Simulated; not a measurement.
# Ba2YO6Re, r2SCAN: a self-consistent calculation at fixed positions

Program: an electronic-structure code (development build), plane waves with its own PAW datasets. The cell is strained, with displaced atoms. It was generated, and needn't be a real material.

## Input

Lengths are in Å, energies in eV and positions fractional. Keys for the starting density, mixing and convergence are left out.

```yaml
crystal:
  lattice:
    - [-0.073194, 4.184423, 4.176705]
    - [4.065692, -0.060285, 4.163796]
    - [4.042243, 4.148065, -0.036837]
  atoms:
    - { symbol: Ba, position: [0.256066, 0.233228, 0.269036] }
    - { symbol: Ba, position: [0.744588, 0.750867, 0.759198] }
    - { symbol: "Y", position: [0.472899, 0.49517, 0.505381] }
    - { symbol: O, position: [0.754176, 0.234532, 0.256046] }
    - { symbol: O, position: [0.242175, 0.750597, 0.248693] }
    - { symbol: O, position: [0.277292, 0.745362, 0.74638] }
    - { symbol: O, position: [0.754478, 0.235155, 0.806563] }
    - { symbol: O, position: [0.246051, 0.215368, 0.801529] }
    - { symbol: O, position: [0.770394, 0.727578, 0.243342] }
    - { symbol: Re, position: [0.978784, 0.996516, 0.036673] }
kpoints:
  mp_grid: { grid: [4, 4, 4], shift: [0.0, 0.0, 0.5] }
magnetization:
  spin_polarized: false
scf:
  occupations: { method: methfessel_paxton, width: 0.0957 }
  lower_state_search: "off"
hamiltonian:
  pseudopotentials: { kind: paw }
  xc: r2scan
basis:
  ecutwfc: 500
```

## Result

- Free energy: -30092.8101 eV per cell, -3009.2810 eV per atom (its zero depends on the PAW datasets)
- Energy extrapolated to zero smearing: -30092.8092 eV per cell
- Valence electrons: 82
- k-points at the start of the run: 32
- Spin: not polarised

Electrons near each atom are the smooth valence density's integral over a sphere (radii in Å: Ba 1.40, Y 1.40, O 0.95, Re 1.40). The spheres may overlap, only waves up to 11 Å⁻¹ are summed, and the values aren't ionic charges.

| Atom | Electrons |
|---|---|
| Ba 1 | 7.38 |
| Ba 2 | 7.37 |
| Y 3 | 9.55 |
| O 4 | 5.83 |
| O 5 | 5.79 |
| O 6 | 5.73 |
| O 7 | 5.74 |
| O 8 | 5.74 |
| O 9 | 5.72 |
| Re 10 | 14.21 |

Long-wave Fourier components of the smooth valence density, as its integral over the cell times exp(-iG·r), in electrons:

| h k l | d, Å | Re | Im |
|---|---|---|---|
| 1 0 0 | 4.849 | 3.50 | 0.12 |
| 0 1 0 | 4.828 | 5.49 | 0.26 |
| 0 0 1 | 4.791 | 6.39 | -2.81 |
| 1 1 1 | 4.735 | 5.62 | -2.31 |
| 1 0 1 | 4.196 | 17.4 | -0.53 |
| 1 1 0 | 4.188 | 17.1 | 1.39 |
| 0 1 1 | 4.090 | 16.7 | -3.29 |
| 0 1 -1 | 2.973 | 11.6 | -0.83 |
| 1 -1 0 | 2.963 | 10.7 | 0.99 |
| 2 1 1 | 2.955 | 10.6 | 2.21 |
| 1 0 -1 | 2.944 | 10.2 | 6.12 |
| 1 2 1 | 2.909 | 10.4 | -1.65 |
| 1 1 2 | 2.895 | 10.3 | -0.93 |
| 1 -1 1 | 2.541 | 0.66 | -1.08 |

This state isn't known to be the ground state.
